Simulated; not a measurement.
# I6C2H2, a composed functional: a self-consistent calculation at fixed positions

Program: an electronic-structure code (development build), plane waves with its own PAW datasets. The cell is a known structure type with other elements put in, then strained and with its atoms displaced. It was generated, and needn't be a real material.

## Input

Lengths are in Å, energies in eV and positions fractional. Keys for the starting density, mixing and convergence are left out.

```yaml
crystal:
  lattice:
    - [7.0115, 0.070241, 0.017583]
    - [-3.44492, 6.124114, 0.075839]
    - [0.019921, 0.110715, 7.998858]
  atoms:
    - { symbol: I, position: [0.715616, 0.639304, 0.006666] }
    - { symbol: I, position: [0.078003, 0.68432, 0.505923] }
    - { symbol: I, position: [0.377893, 0.035099, 0.999711] }
    - { symbol: I, position: [0.289352, 0.356169, 0.493695] }
    - { symbol: I, position: [0.950084, 0.315412, 0.001388] }
    - { symbol: I, position: [0.652598, 0.950151, 0.486256] }
    - { symbol: C, position: [0.652827, 0.325235, 0.090035] }
    - { symbol: C, position: [0.35674, 0.671497, 0.58151] }
    - { symbol: H, position: [0.661407, 0.332691, 0.221462] }
    - { symbol: H, position: [0.317976, 0.656757, 0.749562] }
kpoints:
  mp_grid: { grid: [3, 3, 3], shift: [0.0, 0.0, 0.0] }
magnetization:
  spin_polarized: false
scf:
  occupations: { method: fermi_dirac }
  lower_state_search: "off"
hamiltonian:
  pseudopotentials: { kind: paw }
  xc: { exchange: r2scan, correlation: pbe }
basis:
  ecutwfc: 500
```

## Result

- Free energy: -45696.8052 eV per cell, -4569.6805 eV per atom (its zero depends on the PAW datasets)
- Energy extrapolated to zero smearing: -45696.8052 eV per cell
- Valence electrons: 112
- k-points at the start of the run: 14
- Spin: not polarised

Electrons near each atom are the smooth valence density's integral over a sphere (radii in Å: I 1.40, C 1.06, H 0.66). The spheres may overlap, only waves up to 11 Å⁻¹ are summed, and the values aren't ionic charges.

| Atom | Electrons |
|---|---|
| I 1 | 15.12 |
| I 2 | 15.17 |
| I 3 | 15.08 |
| I 4 | 15.10 |
| I 5 | 15.08 |
| I 6 | 15.07 |
| C 7 | 3.93 |
| C 8 | 3.73 |
| H 9 | 0.92 |
| H 10 | 0.61 |

Long-wave Fourier components of the smooth valence density, as its integral over the cell times exp(-iG·r), in electrons:

| h k l | d, Å | Re | Im |
|---|---|---|---|
| 0 0 1 | 7.997 | 0.12 | -2.28 |
| 0 1 0 | 6.157 | -6.03 | 0.98 |
| 1 0 0 | 6.145 | -3.70 | -0.37 |
| 1 -1 0 | 6.041 | -11.0 | 2.96 |
| 0 1 1 | 4.944 | -4.14 | -16.5 |
| 1 0 1 | 4.915 | 4.58 | 22.4 |
| 1 -1 -1 | 4.842 | 0.24 | -21.5 |
| 1 0 -1 | 4.831 | -5.63 | 19.5 |
| 0 1 -1 | 4.815 | 4.32 | -15.2 |
| 1 -1 1 | 4.798 | -5.01 | -23.1 |
| 0 0 2 | 3.998 | 74.6 | -4.62 |
| 1 1 0 | 3.573 | -27.0 | 1.02 |
| 1 -2 0 | 3.512 | -25.7 | 2.00 |
| 2 -1 0 | 3.505 | -18.9 | 5.47 |

This state isn't known to be the ground state.
